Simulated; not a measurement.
# PtF6Zn, PBE with spin-orbit coupling: a self-consistent calculation at fixed positions

Program: an electronic-structure code (development build), plane waves with its own PAW datasets. The cell is strained, with displaced atoms. It was generated, and needn't be a real material.

## Input

Lengths are in Å, energies in eV and positions fractional. Keys for the starting density, mixing and convergence are left out.

```yaml
crystal:
  lattice:
    - [2.759808, 4.541748, -0.009378]
    - [-2.393032, 4.329989, 0.14912]
    - [-0.268875, -2.882614, 4.64412]
  atoms:
    - { symbol: Pt, position: [0.968434, 0.016881, 0.009595] }
    - { symbol: F, position: [0.239387, 0.654795, 0.759089] }
    - { symbol: F, position: [0.88858, 0.224075, 0.734409] }
    - { symbol: F, position: [0.625143, 0.886669, 0.75035] }
    - { symbol: F, position: [0.791799, 0.348968, 0.269127] }
    - { symbol: F, position: [0.142182, 0.793735, 0.270906] }
    - { symbol: F, position: [0.362678, 0.137723, 0.284189] }
    - { symbol: Zn, position: [0.501142, 0.521353, 0.512628] }
kpoints:
  mp_grid: { grid: [4, 4, 4], shift: [0.5, 0.5, 0.0] }
magnetization:
  noncollinear: true
  spin_orbit: true
scf:
  occupations: { method: fermi_dirac, width: 0.084 }
hamiltonian:
  pseudopotentials: { kind: paw_fr }
  xc: pbe
basis:
  ecutwfc: 420
```

## Result

- Free energy: -20722.6283 eV per cell, -2590.3285 eV per atom (its zero depends on the PAW datasets)
- Energy extrapolated to zero smearing: -20722.6283 eV per cell
- Valence electrons: 72
- k-points at the start of the run: 32
- Spin: spinor wavefunctions, with every site's spin moment under 0.01 μB

Electrons near each atom are the smooth valence density's integral over a sphere (radii in Å: Pt 1.40, F 0.96, Zn 1.40). The spheres may overlap, only waves up to 11 Å⁻¹ are summed, and the values aren't ionic charges.

| Atom | Electrons |
|---|---|
| Pt 1 | 17.74 |
| F 2 | 6.67 |
| F 3 | 6.74 |
| F 4 | 6.74 |
| F 5 | 6.76 |
| F 6 | 6.88 |
| F 7 | 6.66 |
| Zn 8 | 11.56 |

Long-wave Fourier components of the smooth valence density, as the integral over the cell of the density times exp(-iG·r), in electrons:

| h k l | d, Å | Re | Im |
|---|---|---|---|
| 0 0 1 | 4.682 | 0.89 | 0.19 |
| 1 0 0 | 4.330 | 5.78 | 1.28 |
| 0 1 0 | 4.182 | 7.96 | -0.88 |
| 1 1 -1 | 4.176 | 6.07 | 3.48 |
| 1 0 -1 | 3.924 | 26.8 | 4.83 |
| 1 1 0 | 3.804 | 28.2 | -2.15 |
| 0 1 -1 | 3.549 | 26.4 | 0.45 |
| 0 1 1 | 2.815 | 11.2 | -1.74 |
| 1 0 1 | 2.742 | 12.6 | 0.20 |
| 1 1 -2 | 2.704 | 12.1 | 4.28 |
| 2 1 -1 | 2.654 | 3.40 | 2.22 |
| 1 -1 0 | 2.566 | 2.34 | 4.73 |
| 1 2 -1 | 2.469 | 3.77 | 0.56 |
| 1 0 -2 | 2.441 | -3.52 | 3.22 |

This state isn't known to be the ground state.
